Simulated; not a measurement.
# Cl8SbI3, PBE: a self-consistent calculation at fixed positions

Program: an electronic-structure code (development build), plane waves with its own PAW datasets. The cell is a known structure type with other elements put in, then strained and with its atoms displaced. It was generated, and needn't be a real material.

## Input

Lengths are in Å, energies in eV and positions fractional. Keys for the starting density, mixing and convergence are left out.

```yaml
crystal:
  lattice:
    - [6.959706, -0.0041, 0.006216]
    - [1.018364, 6.909841, 0.004914]
    - [0.96131, 0.082489, 7.59382]
  atoms:
    - { symbol: Cl, position: [0.534307, 0.221094, 0.907419] }
    - { symbol: Cl, position: [0.52096, 0.75186, 0.103704] }
    - { symbol: Cl, position: [0.814636, 0.243846, 0.511543] }
    - { symbol: Cl, position: [0.160945, 0.787843, 0.492291] }
    - { symbol: Cl, position: [0.734721, 0.702529, 0.444617] }
    - { symbol: Cl, position: [0.250298, 0.289394, 0.584192] }
    - { symbol: Sb, position: [0.982035, 0.512975, 0.519373] }
    - { symbol: I, position: [0.017403, 0.00194, 0.014031] }
    - { symbol: I, position: [0.654873, 0.234661, 0.160773] }
    - { symbol: I, position: [0.31792, 0.73454, 0.836339] }
    - { symbol: Cl, position: [0.108454, 0.457196, 0.207696] }
    - { symbol: Cl, position: [0.894395, 0.540396, 0.773256] }
kpoints:
  mp_grid: { grid: [3, 3, 3], shift: [0.5, 0.5, 0.5] }
magnetization:
  spin_polarized: false
scf:
  occupations: { method: fermi_dirac }
  lower_state_search: "off"
hamiltonian:
  pseudopotentials: { kind: paw }
  xc: pbe
basis:
  ecutwfc: 420
```

## Result

- Free energy: -37660.6120 eV per cell, -3138.3843 eV per atom (its zero depends on the PAW datasets)
- Energy extrapolated to zero smearing: -37660.6056 eV per cell
- Valence electrons: 122
- k-points at the start of the run: 14
- Spin: not polarised

Electrons near each atom are the smooth valence density's integral over a sphere (radii in Å: Cl 1.28, Sb 1.40, I 1.40). The spheres may overlap, only waves up to 11 Å⁻¹ are summed, and the values aren't ionic charges.

| Atom | Electrons |
|---|---|
| Cl 1 | 6.26 |
| Cl 2 | 6.05 |
| Cl 3 | 6.25 |
| Cl 4 | 6.17 |
| Cl 5 | 6.38 |
| Cl 6 | 6.25 |
| Sb 7 | 13.95 |
| I 8 | 15.00 |
| I 9 | 15.07 |
| I 10 | 14.87 |
| Cl 11 | 6.20 |
| Cl 12 | 6.59 |

Long-wave Fourier components of the smooth valence density, as its integral over the cell times exp(-iG·r), in electrons:

| h k l | d, Å | Re | Im |
|---|---|---|---|
| 0 0 1 | 7.593 | 7.06 | 1.28 |
| 0 1 0 | 6.910 | -10.3 | 0.60 |
| 1 0 0 | 6.833 | 16.0 | 0.93 |
| 1 0 1 | 5.423 | 0.28 | -0.29 |
| 1 1 0 | 5.247 | 14.6 | 1.33 |
| 0 1 1 | 5.140 | 10.8 | -6.38 |
| 0 1 -1 | 5.082 | 40.0 | 2.87 |
| 1 0 -1 | 4.793 | -32.8 | -5.35 |
| 1 -1 0 | 4.545 | -26.2 | -3.84 |
| 1 1 1 | 4.543 | 40.2 | 1.73 |
| 1 1 -1 | 4.122 | 23.7 | 3.10 |
| 1 -1 1 | 4.035 | 9.59 | -0.48 |
| 0 0 2 | 3.796 | 20.3 | -7.40 |
| 1 -1 -1 | 3.778 | 7.04 | 5.67 |

This state isn't known to be the ground state.
